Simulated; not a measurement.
# Cu4S8Yb3Ho, r2SCAN: a self-consistent calculation at fixed positions

Program: an electronic-structure code (development build), plane waves with its own PAW datasets. The cell is a crystal's, with a point defect. It was generated, and needn't be a real material.

## Input

Lengths are in Å, energies in eV and positions fractional. Keys for the starting density, mixing and convergence are left out.

```yaml
crystal:
  lattice:
    - [13.457535, 0.005621, -0.002928]
    - [0.001671, 4.000832, -0.000709]
    - [-0.001386, -0.001129, 6.384447]
  atoms:
    - { symbol: Cu, position: [0.457073, 0.262303, 0.387527] }
    - { symbol: Cu, position: [0.063447, 0.701373, 0.871667] }
    - { symbol: Cu, position: [0.959429, 0.209267, 0.121011] }
    - { symbol: Cu, position: [0.551218, 0.64808, 0.599595] }
    - { symbol: S, position: [0.281684, 0.268619, 0.256639] }
    - { symbol: S, position: [0.221481, 0.703643, 0.723247] }
    - { symbol: S, position: [0.798452, 0.327049, 0.257747] }
    - { symbol: S, position: [0.701099, 0.777786, 0.763728] }
    - { symbol: Yb, position: [0.133739, 0.26141, 0.511447] }
    - { symbol: Ho, position: [0.356832, 0.764595, 0.001161] }
    - { symbol: Yb, position: [0.630901, 0.262536, 0.018717] }
    - { symbol: Yb, position: [0.849198, 0.751269, 0.521633] }
    - { symbol: S, position: [0.476115, 0.225355, 0.730986] }
    - { symbol: S, position: [0.041927, 0.715973, 0.241141] }
    - { symbol: S, position: [0.957367, 0.257521, 0.742587] }
    - { symbol: S, position: [0.535148, 0.779549, 0.212683] }
kpoints:
  mp_grid: { grid: [2, 5, 3], shift: [0.0, 0.0, 0.0] }
magnetization:
  spin_polarized: false
scf:
  occupations: { method: fermi_dirac, width: 0.0343 }
  lower_state_search: standard
hamiltonian:
  pseudopotentials: { kind: paw }
  xc: r2scan
total_charge: 1
basis:
  ecutwfc: 500
```

## Result

- Free energy: -86545.9538 eV per cell, -5409.1221 eV per atom (its zero depends on the PAW datasets)
- Energy extrapolated to zero smearing: -86545.8816 eV per cell
- Valence electrons: 216
- k-points at the start of the run: 16
- Spin: not polarised

Electrons near each atom are the smooth valence density's integral over a sphere (radii in Å: Cu 1.40, S 1.32, Yb 1.40, Ho 1.40). The spheres may overlap, only waves up to 11 Å⁻¹ are summed, and the values aren't ionic charges.

| Atom | Electrons |
|---|---|
| Cu 1 | 18.54 |
| Cu 2 | 18.41 |
| Cu 3 | 18.41 |
| Cu 4 | 18.64 |
| S 5 | 5.35 |
| S 6 | 5.44 |
| S 7 | 5.39 |
| S 8 | 5.41 |
| Yb 9 | 22.01 |
| Ho 10 | 18.77 |
| Yb 11 | 21.97 |
| Yb 12 | 21.98 |
| S 13 | 5.49 |
| S 14 | 5.34 |
| S 15 | 5.35 |
| S 16 | 5.44 |

Long-wave Fourier components of the smooth valence density, as its integral over the cell times exp(-iG·r), in electrons:

| h k l | d, Å | Re | Im |
|---|---|---|---|
| 1 0 0 | 13.457 | -0.08 | 1.25 |
| 2 0 0 | 6.729 | 42.6 | -10.5 |
| 0 0 1 | 6.384 | -5.93 | 1.29 |
| 1 0 -1 | 5.769 | -4.13 | -5.47 |
| 1 0 1 | 5.767 | -1.46 | 3.26 |
| 2 0 -1 | 4.632 | -22.0 | -0.40 |
| 2 0 1 | 4.630 | 24.5 | -7.61 |
| 3 0 0 | 4.486 | -8.27 | 0.00 |
| 0 1 0 | 4.001 | -15.4 | -6.19 |
| 1 1 0 | 3.836 | 4.47 | 2.75 |
| 1 -1 0 | 3.834 | 7.55 | -3.16 |
| 3 0 -1 | 3.671 | 84.6 | 11.3 |
| 3 0 1 | 3.670 | 90.5 | 0.09 |
| 2 1 0 | 3.440 | -27.6 | 1.15 |

This state isn't known to be the ground state.
